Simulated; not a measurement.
# K2Li2Hf2S6, a composed functional: a self-consistent calculation at fixed positions

Program: an electronic-structure code (development build), plane waves with its own PAW datasets. The cell is a known structure type with other elements put in, then strained and with its atoms displaced. It was generated, and needn't be a real material.

## Input

Lengths are in Å, energies in eV and positions fractional. Keys for the starting density, mixing and convergence are left out.

```yaml
crystal:
  lattice:
    - [3.491893, -0.084454, 0.089949]
    - [1.905119, -6.922574, 0.114698]
    - [-0.236331, 0.097198, -9.565785]
  atoms:
    - { symbol: K, position: [0.779503, 0.498695, 0.734076] }
    - { symbol: K, position: [0.283794, 0.476017, 0.2663] }
    - { symbol: Li, position: [0.471407, 0.079374, 0.726543] }
    - { symbol: Li, position: [0.549391, 0.900363, 0.261262] }
    - { symbol: Hf, position: [0.983352, 0.007285, 0.998364] }
    - { symbol: Hf, position: [0.969771, 0.020121, 0.507221] }
    - { symbol: S, position: [0.074611, 0.853783, 0.751786] }
    - { symbol: S, position: [0.956989, 0.123403, 0.246192] }
    - { symbol: S, position: [0.385828, 0.245958, 0.946037] }
    - { symbol: S, position: [0.648375, 0.763945, 0.442433] }
    - { symbol: S, position: [0.624257, 0.761148, 0.046398] }
    - { symbol: S, position: [0.394692, 0.23547, 0.552693] }
kpoints:
  mp_grid: { grid: [5, 3, 2], shift: [0.0, 0.0, 0.0] }
magnetization:
  spin_polarized: false
scf:
  occupations: { method: fermi_dirac, width: 0.1058 }
  lower_state_search: "off"
hamiltonian:
  pseudopotentials: { kind: paw }
  xc: { exchange: { slater: 0.11, rpbe: 0.89 }, correlation: pbe }
basis:
  ecutwfc: 420
```

## Result

- Free energy: -40284.6090 eV per cell, -3357.0507 eV per atom (its zero depends on the PAW datasets)
- Energy extrapolated to zero smearing: -40284.6076 eV per cell
- Valence electrons: 112
- k-points at the start of the run: 16
- Spin: not polarised

Electrons near each atom are the smooth valence density's integral over a sphere (radii in Å: K 1.40, Li 1.40, Hf 1.40, S 1.32). The spheres may overlap, only waves up to 11 Å⁻¹ are summed, and the values aren't ionic charges.

| Atom | Electrons |
|---|---|
| K 1 | 7.89 |
| K 2 | 7.88 |
| Li 3 | 3.79 |
| Li 4 | 3.86 |
| Hf 5 | 24.17 |
| Hf 6 | 24.28 |
| S 7 | 5.47 |
| S 8 | 5.52 |
| S 9 | 5.54 |
| S 10 | 5.53 |
| S 11 | 5.50 |
| S 12 | 5.78 |

Long-wave Fourier components of the smooth valence density, as its integral over the cell times exp(-iG·r), in electrons:

| h k l | d, Å | Re | Im |
|---|---|---|---|
| 0 0 1 | 9.555 | -1.89 | 1.42 |
| 0 1 0 | 6.874 | 44.4 | -4.42 |
| 0 1 -1 | 5.629 | 0.14 | 1.29 |
| 0 1 1 | 5.532 | 1.64 | 2.74 |
| 0 0 2 | 4.778 | 30.2 | -1.38 |
| 0 1 -2 | 3.958 | 45.2 | -1.12 |
| 0 1 2 | 3.889 | 42.8 | -4.86 |
| 0 2 0 | 3.437 | 35.8 | -4.29 |
| 1 1 0 | 3.417 | 28.9 | 3.20 |
| 1 0 0 | 3.342 | 29.2 | 5.99 |
| 1 1 -1 | 3.273 | -3.10 | -0.66 |
| 0 2 -1 | 3.253 | -0.71 | 2.33 |
| 0 2 1 | 3.215 | -0.97 | 3.88 |
| 1 0 -1 | 3.198 | 5.36 | -4.44 |

This state isn't known to be the ground state.
